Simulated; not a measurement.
# Ir2Mn6N2, a composed functional: a self-consistent calculation at fixed positions

Program: an electronic-structure code (development build), plane waves with its own PAW datasets. The cell is strained, with displaced atoms. It was generated, and needn't be a real material.

## Input

Lengths are in Å, energies in eV and positions fractional. Keys for the starting density, mixing and convergence are left out.

```yaml
crystal:
  lattice:
    - [7.766631, 0.016249, -0.013024]
    - [0.008125, 3.874135, -0.003502]
    - [-0.006512, -0.003502, 3.888417]
  atoms:
    - { symbol: Ir, position: [0.004129, 0.023062, 0.00536] }
    - { symbol: Ir, position: [0.500423, 0.989645, 0.010836] }
    - { symbol: Mn, position: [0.994615, 0.451928, 0.486946] }
    - { symbol: Mn, position: [0.474458, 0.486257, 0.513694] }
    - { symbol: Mn, position: [0.26038, 0.993243, 0.494023] }
    - { symbol: Mn, position: [0.739266, 0.017827, 0.472321] }
    - { symbol: Mn, position: [0.237075, 0.506345, 0.028739] }
    - { symbol: Mn, position: [0.743381, 0.491164, 0.978085] }
    - { symbol: "N", position: [0.256263, 0.482561, 0.447651] }
    - { symbol: "N", position: [0.761329, 0.515772, 0.524009] }
kpoints:
  mp_grid: { grid: [3, 5, 5], shift: [0.0, 0.5, 0.0] }
magnetization:
  spin_polarized: false
scf:
  occupations: { method: cold, width: 0.2525 }
  lower_state_search: "off"
hamiltonian:
  pseudopotentials: { kind: paw }
  xc: { exchange: { slater: 0.17, rpbe: 0.83 }, correlation: pbesol }
basis:
  ecutwfc: 420
```

## Result

- Free energy: -47923.4236 eV per cell, -4792.3424 eV per atom (its zero depends on the PAW datasets)
- Energy extrapolated to zero smearing: -47923.4175 eV per cell
- Valence electrons: 134
- k-points at the start of the run: 38
- Spin: not polarised

Electrons near each atom are the smooth valence density's integral over a sphere (radii in Å: Ir 1.40, Mn 1.40, N 1.02). The spheres may overlap, only waves up to 11 Å⁻¹ are summed, and the values aren't ionic charges.

| Atom | Electrons |
|---|---|
| Ir 1 | 15.93 |
| Ir 2 | 15.93 |
| Mn 3 | 15.22 |
| Mn 4 | 15.37 |
| Mn 5 | 15.16 |
| Mn 6 | 15.06 |
| Mn 7 | 15.59 |
| Mn 8 | 15.18 |
| N 9 | 5.51 |
| N 10 | 5.20 |

Long-wave Fourier components of the smooth valence density, as its integral over the cell times exp(-iG·r), in electrons:

| h k l | d, Å | Re | Im |
|---|---|---|---|
| 1 0 0 | 7.766 | -1.00 | -2.11 |
| 0 0 1 | 3.888 | -6.86 | -4.90 |
| 2 0 0 | 3.883 | -7.23 | 1.79 |
| 0 1 0 | 3.874 | -6.62 | -6.62 |
| 1 0 -1 | 3.482 | 5.34 | 2.78 |
| 1 1 0 | 3.473 | 0.16 | -3.53 |
| 1 0 1 | 3.472 | -1.96 | -0.21 |
| 1 -1 0 | 3.461 | -3.80 | 5.72 |
| 2 0 -1 | 2.752 | 5.55 | -9.46 |
| 2 1 0 | 2.748 | 5.61 | -6.21 |
| 0 1 -1 | 2.747 | 4.45 | 5.68 |
| 2 0 1 | 2.743 | 4.35 | -5.30 |
| 0 1 1 | 2.742 | 3.72 | 1.48 |
| 2 -1 0 | 2.737 | 5.14 | 0.98 |

This state isn't known to be the ground state.
